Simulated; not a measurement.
# Rh4Sb4Se4, a composed functional: a self-consistent calculation at fixed positions

Program: an electronic-structure code (development build), plane waves with its own PAW datasets. The cell is a known structure type with other elements put in, at an estimated volume. It was generated, and needn't be a real material.

## Input

Lengths are in Å, energies in eV and positions fractional. Keys for the starting density, mixing and convergence are left out.

```yaml
crystal:
  lattice:
    - [6.140917, 0.0, 0.0]
    - [0.0, 6.140917, 0.0]
    - [0.0, 0.0, 6.140917]
  atoms:
    - { symbol: Rh, position: [0.9871, 0.9871, 0.9871] }
    - { symbol: Rh, position: [0.5129, 0.0129, 0.4871] }
    - { symbol: Rh, position: [0.4871, 0.5129, 0.0129] }
    - { symbol: Rh, position: [0.0129, 0.4871, 0.5129] }
    - { symbol: Sb, position: [0.6278, 0.6278, 0.6278] }
    - { symbol: Sb, position: [0.8722, 0.3722, 0.1278] }
    - { symbol: Sb, position: [0.1278, 0.8722, 0.3722] }
    - { symbol: Sb, position: [0.3722, 0.1278, 0.8722] }
    - { symbol: Se, position: [0.3784, 0.3784, 0.3784] }
    - { symbol: Se, position: [0.1216, 0.6216, 0.8784] }
    - { symbol: Se, position: [0.8784, 0.1216, 0.6216] }
    - { symbol: Se, position: [0.6216, 0.8784, 0.1216] }
kpoints:
  mp_grid: { grid: [3, 3, 3], shift: [0.0, 0.0, 0.0] }
magnetization:
  spin_polarized: false
scf:
  occupations: { method: fermi_dirac }
  lower_state_search: "off"
hamiltonian:
  pseudopotentials: { kind: paw }
  xc: { exchange: { rpbe: 0.62, slater: 0.38 }, correlation: lda }
basis:
  ecutwfc: 420
```

## Result

- Free energy: -73303.7055 eV per cell, -6108.6421 eV per atom (its zero depends on the PAW datasets)
- Energy extrapolated to zero smearing: -73303.6946 eV per cell
- Valence electrons: 192
- k-points at the start of the run: 4
- Spin: not polarised

Electrons near each atom are the smooth valence density's integral over a sphere (radii in Å: Rh 1.40, Sb 1.40, Se 1.40). The spheres may overlap, only waves up to 11 Å⁻¹ are summed, and the values aren't ionic charges.

| Atom | Electrons |
|---|---|
| Rh 1 | 16.55 |
| Rh 2 | 16.55 |
| Rh 3 | 16.55 |
| Rh 4 | 16.55 |
| Sb 5 | 13.21 |
| Sb 6 | 13.21 |
| Sb 7 | 13.21 |
| Sb 8 | 13.21 |
| Se 9 | 15.26 |
| Se 10 | 15.26 |
| Se 11 | 15.26 |
| Se 12 | 15.26 |

Long-wave Fourier components of the smooth valence density, as its integral over the cell times exp(-iG·r), in electrons:

| h k l | d, Å | Re | Im |
|---|---|---|---|
| 0 1 1 | 4.342 | 0.00 | 7.80 |
| 0 1 -1 | 4.342 | 0.00 | 7.80 |
| 1 0 1 | 4.342 | 0.00 | 7.80 |
| 1 0 -1 | 4.342 | 0.00 | -7.80 |
| 1 1 0 | 4.342 | 0.00 | 7.80 |
| 1 -1 0 | 4.342 | 0.00 | 7.80 |
| 1 1 1 | 3.546 | 16.7 | 0.92 |
| 1 1 -1 | 3.546 | 16.7 | -0.92 |
| 1 -1 1 | 3.546 | 16.7 | -0.92 |
| 1 -1 -1 | 3.546 | 16.7 | 0.92 |
| 0 0 2 | 3.071 | 44.0 | 0.00 |
| 0 2 0 | 3.071 | 44.0 | 0.00 |
| 2 0 0 | 3.071 | 44.0 | 0.00 |
| 0 1 2 | 2.746 | 0.00 | -0.55 |

This state isn't known to be the ground state.
